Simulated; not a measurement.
# As, PBE: a self-consistent calculation at fixed positions

Program: an electronic-structure code (development build), plane waves with its own PAW datasets. The system is an isolated atom, molecule or cluster in a periodic box.

## Input

Lengths are in Å, energies in eV and positions fractional. Keys for the starting density, mixing and convergence are left out.

```yaml
crystal:
  lattice:
    - [7.742559, 0.0, 0.0]
    - [0.0, 8.461906, 0.0]
    - [0.0, 0.0, 8.917917]
  atoms:
    - { symbol: As, position: [0.915104, 0.935831, 0.883336] }
kpoints:
  mp_grid: { grid: [1, 1, 1], shift: [0.0, 0.0, 0.0] }
magnetization:
  spin_polarized: false
scf:
  occupations: { method: fermi_dirac }
  lower_state_search: "off"
hamiltonian:
  pseudopotentials: { kind: paw }
  xc: pbe
basis:
  ecutwfc: 420
```

## Result

- Free energy: -4851.8686 eV per cell, -4851.8686 eV per atom (its zero depends on the PAW datasets)
- Energy extrapolated to zero smearing: -4851.6606 eV per cell
- Valence electrons: 15
- k-points at the start of the run: 1
- Spin: not polarised

Electrons near each atom are the smooth valence density's integral over a sphere (radii in Å: As 1.40). The spheres may overlap, only waves up to 11 Å⁻¹ are summed, and the values aren't ionic charges.

| Atom | Electrons |
|---|---|
| As 1 | 13.43 |

Long-wave Fourier components of the smooth valence density, as its integral over the cell times exp(-iG·r), in electrons:

| h k l | d, Å | Re | Im |
|---|---|---|---|
| 0 0 1 | 8.918 | 10.5 | 9.46 |
| 0 1 0 | 8.462 | 12.9 | 5.51 |
| 1 0 0 | 7.743 | 12.0 | 7.06 |
| 0 1 1 | 6.138 | 5.60 | 12.1 |
| 0 1 -1 | 6.138 | 12.6 | -4.31 |
| 1 0 1 | 5.846 | 3.94 | 12.6 |
| 1 0 -1 | 5.846 | 12.9 | -2.61 |
| 1 1 0 | 5.712 | 7.75 | 10.5 |
| 1 -1 0 | 5.712 | 13.0 | 1.70 |
| 1 1 1 | 4.810 | -1.23 | 12.4 |
| 1 1 -1 | 4.810 | 12.2 | 2.52 |
| 1 -1 1 | 4.810 | 8.09 | 9.46 |
| 1 -1 -1 | 4.810 | 10.3 | -7.06 |
| 0 0 2 | 4.459 | 1.27 | 12.1 |

This state isn't known to be the ground state.
